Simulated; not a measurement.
# Sc2Fe4, r2SCAN: a self-consistent calculation at fixed positions

Program: an electronic-structure code (development build), plane waves with its own PAW datasets. The cell is strained, with displaced atoms. It was generated, and needn't be a real material.

## Input

Lengths are in Å, energies in eV and positions fractional. Keys for the starting density, mixing and convergence are left out.

```yaml
crystal:
  lattice:
    - [0.002381, 3.505675, 3.478821]
    - [3.50961, 0.002457, 3.478744]
    - [3.527642, 3.52363, -0.015574]
  atoms:
    - { symbol: Sc, position: [0.017928, 0.005975, 0.98542] }
    - { symbol: Sc, position: [0.252036, 0.257275, 0.24142] }
    - { symbol: Fe, position: [0.592023, 0.639223, 0.643794] }
    - { symbol: Fe, position: [0.116212, 0.638399, 0.611198] }
    - { symbol: Fe, position: [0.639782, 0.610608, 0.135937] }
    - { symbol: Fe, position: [0.604419, 0.112253, 0.649277] }
kpoints:
  mp_grid: { grid: [5, 5, 5], shift: [0.0, 0.0, 0.0] }
magnetization:
  spin_polarized: false
scf:
  occupations: { method: gaussian, width: 0.0131 }
  lower_state_search: "off"
hamiltonian:
  pseudopotentials: { kind: paw }
  xc: r2scan
basis:
  ecutwfc: 500
```

## Result

- Free energy: -22222.6814 eV per cell, -3703.7802 eV per atom (its zero depends on the PAW datasets)
- Energy extrapolated to zero smearing: -22222.6804 eV per cell
- Valence electrons: 86
- k-points at the start of the run: 63
- Spin: not polarised

Electrons near each atom are the smooth valence density's integral over a sphere (radii in Å: Sc 1.40, Fe 1.40). The spheres may overlap, only waves up to 11 Å⁻¹ are summed, and the values aren't ionic charges.

| Atom | Electrons |
|---|---|
| Sc 1 | 9.65 |
| Sc 2 | 9.62 |
| Fe 3 | 15.96 |
| Fe 4 | 15.95 |
| Fe 5 | 15.93 |
| Fe 6 | 15.96 |

Long-wave Fourier components of the smooth valence density, as the integral over the cell of the density times exp(-iG·r), in electrons:

| h k l | d, Å | Re | Im |
|---|---|---|---|
| 0 0 1 | 4.068 | -9.15 | 12.4 |
| 1 1 1 | 4.044 | -10.3 | -11.6 |
| 1 0 0 | 4.040 | -12.4 | 7.86 |
| 0 1 0 | 4.040 | -9.57 | 12.0 |
| 0 1 1 | 3.517 | -1.92 | 0.57 |
| 1 0 1 | 3.513 | 1.08 | -0.68 |
| 1 1 0 | 3.486 | -0.86 | -0.85 |
| 1 1 2 | 2.493 | 10.5 | 3.54 |
| 1 0 -1 | 2.482 | 9.38 | 5.17 |
| 0 1 -1 | 2.480 | 10.6 | -6.57 |
| 1 -1 0 | 2.479 | 9.90 | -1.00 |
| 1 2 1 | 2.471 | 10.5 | -1.33 |
| 2 1 1 | 2.469 | 10.3 | -3.96 |
| 0 1 2 | 2.126 | 16.8 | 17.0 |

This state isn't known to be the ground state. Spin polarisation was switched off, and a magnetic state may lie much lower.
